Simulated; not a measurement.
# Ga2NdRb, PBE: a self-consistent calculation at fixed positions

Program: an electronic-structure code (development build), plane waves with its own PAW datasets. The cell is a known structure type with other elements put in, then strained and with its atoms displaced. It was generated, and needn't be a real material.

## Input

Lengths are in Å, energies in eV and positions fractional. Keys for the starting density, mixing and convergence are left out.

```yaml
crystal:
  lattice:
    - [4.175973, -0.01624, -0.030293]
    - [-2.102051, 3.612251, -0.00727]
    - [-2.148379, 1.161899, 7.785892]
  atoms:
    - { symbol: Ga, position: [0.256669, 0.739873, 0.784388] }
    - { symbol: Ga, position: [0.779186, 0.249444, 0.206779] }
    - { symbol: Nd, position: [0.026457, 0.013218, 0.011139] }
    - { symbol: Rb, position: [0.552942, 0.576745, 0.505773] }
kpoints:
  mp_grid: { grid: [5, 5, 3], shift: [0.5, 0.5, 0.0] }
magnetization:
  spin_polarized: false
scf:
  occupations: { method: fermi_dirac }
  lower_state_search: "off"
hamiltonian:
  pseudopotentials: { kind: paw }
  xc: pbe
basis:
  ecutwfc: 420
```

## Result

- Free energy: -18161.5501 eV per cell, -4540.3875 eV per atom (its zero depends on the PAW datasets)
- Energy extrapolated to zero smearing: -18161.2124 eV per cell
- Valence electrons: 49
- k-points at the start of the run: 38
- Spin: not polarised

Electrons near each atom are the smooth valence density's integral over a sphere (radii in Å: Ga 1.40, Nd 1.40, Rb 1.40). The spheres may overlap, only waves up to 11 Å⁻¹ are summed, and the values aren't ionic charges.

| Atom | Electrons |
|---|---|
| Ga 1 | 11.89 |
| Ga 2 | 11.99 |
| Nd 3 | 11.61 |
| Rb 4 | 7.53 |

Long-wave Fourier components of the smooth valence density, as its integral over the cell times exp(-iG·r), in electrons:

| h k l | d, Å | Re | Im |
|---|---|---|---|
| 0 0 1 | 7.777 | 10.4 | -0.42 |
| 0 0 2 | 3.889 | -4.26 | -2.63 |
| 1 -1 -1 | 3.586 | -2.66 | -0.05 |
| 0 1 0 | 3.568 | 2.73 | 1.62 |
| 1 0 0 | 3.549 | 4.31 | 0.20 |
| 1 0 -1 | 3.459 | -6.05 | 0.43 |
| 1 -1 0 | 3.456 | -6.77 | 2.96 |
| 0 1 1 | 3.431 | -7.21 | -4.76 |
| 1 -1 -2 | 3.088 | 26.4 | -1.88 |
| 0 1 -1 | 3.083 | 28.2 | -1.84 |
| 1 0 1 | 3.039 | 28.2 | -4.56 |
| 1 0 -2 | 2.877 | -6.89 | 2.42 |
| 1 -1 1 | 2.854 | -1.38 | -0.97 |
| 0 1 2 | 2.835 | -5.12 | -0.01 |

This state isn't known to be the ground state.
